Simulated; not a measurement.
# Ag8Na4, PBE: a self-consistent calculation at fixed positions

Program: an electronic-structure code (development build), plane waves with its own PAW datasets. The cell is disordered. It was generated, and needn't be a real material.

## Input

Lengths are in Å, energies in eV and positions fractional. Keys for the starting density, mixing and convergence are left out.

```yaml
crystal:
  lattice:
    - [6.497916, 0.428866, -0.441101]
    - [1.073047, 6.712104, 0.12693]
    - [0.567713, -0.674851, 6.227845]
  atoms:
    - { symbol: Ag, position: [0.634531, 0.209988, 0.401738] }
    - { symbol: Ag, position: [0.244906, 0.210972, 0.843407] }
    - { symbol: Ag, position: [0.453987, 0.914378, 0.543482] }
    - { symbol: Ag, position: [0.817384, 0.532807, 0.375231] }
    - { symbol: Ag, position: [0.076656, 0.152357, 0.406865] }
    - { symbol: Ag, position: [0.242879, 0.466039, 0.267846] }
    - { symbol: Ag, position: [0.932272, 0.54862, 0.952752] }
    - { symbol: Ag, position: [0.900172, 0.833365, 0.653056] }
    - { symbol: Na, position: [0.594482, 0.885308, 0.092668] }
    - { symbol: Na, position: [0.728004, 0.220293, 0.877421] }
    - { symbol: Na, position: [0.3997, 0.540117, 0.689658] }
    - { symbol: Na, position: [0.142544, 0.870946, 0.030825] }
kpoints:
  mp_grid: { grid: [3, 3, 3], shift: [0.5, 0.5, 0.0] }
magnetization:
  spin_polarized: false
scf:
  occupations: { method: fermi_dirac }
  lower_state_search: "off"
hamiltonian:
  pseudopotentials: { kind: paw }
  xc: pbe
basis:
  ecutwfc: 420
```

## Result

- Free energy: -66668.2455 eV per cell, -5555.6871 eV per atom (its zero depends on the PAW datasets)
- Energy extrapolated to zero smearing: -66668.1881 eV per cell
- Valence electrons: 188
- k-points at the start of the run: 14
- Spin: not polarised

Electrons near each atom are the smooth valence density's integral over a sphere (radii in Å: Ag 1.40, Na 1.40). The spheres may overlap, only waves up to 11 Å⁻¹ are summed, and the values aren't ionic charges.

| Atom | Electrons |
|---|---|
| Ag 1 | 18.04 |
| Ag 2 | 18.01 |
| Ag 3 | 18.01 |
| Ag 4 | 18.04 |
| Ag 5 | 17.99 |
| Ag 6 | 17.97 |
| Ag 7 | 18.07 |
| Ag 8 | 17.98 |
| Na 9 | 8.32 |
| Na 10 | 8.31 |
| Na 11 | 8.34 |
| Na 12 | 8.36 |

Long-wave Fourier components of the smooth valence density, as its integral over the cell times exp(-iG·r), in electrons:

| h k l | d, Å | Re | Im |
|---|---|---|---|
| 0 1 0 | 6.610 | -2.99 | -13.4 |
| 1 0 0 | 6.362 | 16.0 | -0.04 |
| 0 0 1 | 6.270 | -25.2 | -3.38 |
| 1 1 0 | 5.198 | -32.7 | 1.49 |
| 0 1 -1 | 4.739 | -2.53 | -12.8 |
| 1 0 1 | 4.541 | 16.7 | -10.4 |
| 1 0 -1 | 4.394 | 12.0 | -10.6 |
| 0 1 1 | 4.380 | -25.5 | 22.8 |
| 1 -1 0 | 4.146 | -3.56 | -9.76 |
| 1 1 -1 | 4.072 | -4.60 | 9.22 |
| 1 1 1 | 3.935 | -15.0 | 4.12 |
| 1 -1 1 | 3.577 | 5.99 | 10.2 |
| 1 -1 -1 | 3.351 | -13.7 | -20.8 |
| 0 2 0 | 3.305 | 7.22 | -1.70 |

This state isn't known to be the ground state.
